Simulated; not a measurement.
# Cl8Tl2PdHg2, PBE: a self-consistent calculation at fixed positions

Program: an electronic-structure code (development build), plane waves with its own PAW datasets. The cell is strained, with displaced atoms. It was generated, and needn't be a real material.

## Input

Lengths are in Å, energies in eV and positions fractional. Keys for the starting density, mixing and convergence are left out.

```yaml
crystal:
  lattice:
    - [5.598663, 3.278156, -0.017487]
    - [5.659297, -3.380517, -0.020737]
    - [3.228944, -0.033522, -9.377675]
  atoms:
    - { symbol: Cl, position: [0.930014, 0.91504, 0.687557] }
    - { symbol: Cl, position: [0.095546, 0.044014, 0.313778] }
    - { symbol: Tl, position: [0.400299, 0.38167, 0.829095] }
    - { symbol: Tl, position: [0.598042, 0.600286, 0.171392] }
    - { symbol: Pd, position: [0.000249, 0.028209, 0.991896] }
    - { symbol: Cl, position: [0.367028, 0.349236, 0.500602] }
    - { symbol: Cl, position: [0.676734, 0.626584, 0.503679] }
    - { symbol: Hg, position: [0.134483, 0.14918, 0.616127] }
    - { symbol: Hg, position: [0.853976, 0.892892, 0.390055] }
    - { symbol: Cl, position: [0.899035, 0.375677, 0.888348] }
    - { symbol: Cl, position: [0.620796, 0.100105, 0.129239] }
    - { symbol: Cl, position: [0.108756, 0.641587, 0.136085] }
    - { symbol: Cl, position: [0.378837, 0.897584, 0.871723] }
kpoints:
  mp_grid: { grid: [3, 3, 2], shift: [0.5, 0.0, 0.5] }
magnetization:
  spin_polarized: false
scf:
  occupations: { method: fermi_dirac }
  lower_state_search: "off"
hamiltonian:
  pseudopotentials: { kind: paw }
  xc: pbe
basis:
  ecutwfc: 420
```

## Result

- Free energy: -66132.4235 eV per cell, -5087.1095 eV per atom (its zero depends on the PAW datasets)
- Energy extrapolated to zero smearing: -66132.4233 eV per cell
- Valence electrons: 140
- k-points at the start of the run: 9
- Spin: not polarised

Electrons near each atom are the smooth valence density's integral over a sphere (radii in Å: Cl 1.28, Tl 1.40, Pd 1.40, Hg 1.40). The spheres may overlap, only waves up to 11 Å⁻¹ are summed, and the values aren't ionic charges.

| Atom | Electrons |
|---|---|
| Cl 1 | 6.20 |
| Cl 2 | 6.41 |
| Tl 3 | 11.10 |
| Tl 4 | 11.11 |
| Pd 5 | 17.62 |
| Cl 6 | 6.21 |
| Cl 7 | 6.18 |
| Hg 8 | 18.55 |
| Hg 9 | 18.74 |
| Cl 10 | 6.41 |
| Cl 11 | 6.21 |
| Cl 12 | 6.20 |
| Cl 13 | 6.25 |

Long-wave Fourier components of the smooth valence density, as its integral over the cell times exp(-iG·r), in electrons:

| h k l | d, Å | Re | Im |
|---|---|---|---|
| 0 0 1 | 9.367 | 0.07 | 0.83 |
| 0 1 0 | 5.686 | 27.4 | -5.47 |
| 1 0 0 | 5.600 | 24.7 | 0.52 |
| 1 1 1 | 5.457 | 31.3 | -7.51 |
| 1 1 0 | 5.316 | 17.5 | -1.42 |
| 0 1 1 | 5.293 | 18.3 | -2.03 |
| 1 0 1 | 5.219 | 17.3 | 0.38 |
| 0 0 2 | 4.683 | 11.7 | 1.04 |
| 0 1 -1 | 4.519 | -28.0 | -0.38 |
| 1 0 -1 | 4.479 | -26.5 | -2.91 |
| 1 1 2 | 4.281 | -15.7 | 0.08 |
| 1 1 -1 | 4.083 | 6.04 | -0.71 |
| 0 1 2 | 3.976 | 3.97 | 0.85 |
| 1 0 2 | 3.943 | 3.81 | 3.50 |

This state isn't known to be the ground state.
